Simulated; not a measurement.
# CaCrC2F6, r2SCAN: a self-consistent calculation at fixed positions

Program: an electronic-structure code (development build), plane waves with its own PAW datasets. The cell is a known structure type with other elements put in, at an estimated volume. It was generated, and needn't be a real material.

## Input

Lengths are in Å, energies in eV and positions fractional. Keys for the starting density, mixing and convergence are left out.

```yaml
crystal:
  lattice:
    - [2.49975406, 4.32970054, 0.0]
    - [-2.49975406, 4.32970054, 0.0]
    - [0.0, -2.88646371, 5.58199635]
  atoms:
    - { symbol: Ca, position: [0.0, 0.0, 0.0] }
    - { symbol: Cr, position: [0.5, 0.5, 0.5] }
    - { symbol: C, position: [0.24305, 0.24305, 0.72915] }
    - { symbol: C, position: [0.75695, 0.75695, 0.27085] }
    - { symbol: F, position: [0.48986, 0.96166, 0.73248] }
    - { symbol: F, position: [0.28096, 0.48986, 0.73248] }
    - { symbol: F, position: [0.96166, 0.28096, 0.73248] }
    - { symbol: F, position: [0.51014, 0.03834, 0.26752] }
    - { symbol: F, position: [0.71904, 0.51014, 0.26752] }
    - { symbol: F, position: [0.03834, 0.71904, 0.26752] }
kpoints:
  mp_grid: { grid: [4, 4, 3], shift: [0.5, 0.5, 0.5] }
magnetization:
  spin_polarized: false
scf:
  occupations: { method: fermi_dirac }
  lower_state_search: "off"
hamiltonian:
  pseudopotentials: { kind: paw }
  xc: r2scan
basis:
  ecutwfc: 500
```

## Result

- Free energy: -10546.8050 eV per cell, -1054.6805 eV per atom (its zero depends on the PAW datasets)
- Energy extrapolated to zero smearing: -10546.6428 eV per cell
- Valence electrons: 74
- k-points at the start of the run: 24
- Spin: not polarised

Electrons near each atom are the smooth valence density's integral over a sphere (radii in Å: Ca 1.40, Cr 1.40, C 1.06, F 0.96). The spheres may overlap, only waves up to 11 Å⁻¹ are summed, and the values aren't ionic charges.

| Atom | Electrons |
|---|---|
| Ca 1 | 8.35 |
| Cr 2 | 13.27 |
| C 3 | 5.69 |
| C 4 | 5.69 |
| F 5 | 6.93 |
| F 6 | 6.93 |
| F 7 | 6.93 |
| F 8 | 6.93 |
| F 9 | 6.93 |
| F 10 | 6.93 |

Long-wave Fourier components of the smooth valence density, as its integral over the cell times exp(-iG·r), in electrons:

| h k l | d, Å | Re | Im |
|---|---|---|---|
| 0 0 1 | 5.582 | -9.46 | 0.00 |
| 1 0 0 | 4.192 | -6.72 | 0.00 |
| 0 1 0 | 4.192 | -6.72 | 0.00 |
| 1 1 -1 | 4.192 | -6.72 | 0.00 |
| 1 0 -1 | 3.846 | 2.76 | 0.00 |
| 0 1 -1 | 3.846 | 2.76 | 0.00 |
| 1 1 0 | 3.846 | 2.77 | 0.00 |
| 1 0 1 | 3.010 | 27.9 | 0.00 |
| 0 1 1 | 3.010 | 27.9 | 0.00 |
| 1 1 -2 | 3.010 | 27.9 | 0.00 |
| 0 0 2 | 2.791 | -18.9 | 0.00 |
| 1 0 -2 | 2.649 | 0.86 | 0.00 |
| 0 1 -2 | 2.649 | 0.86 | 0.00 |
| 1 1 1 | 2.649 | 0.86 | 0.00 |

This state isn't known to be the ground state.
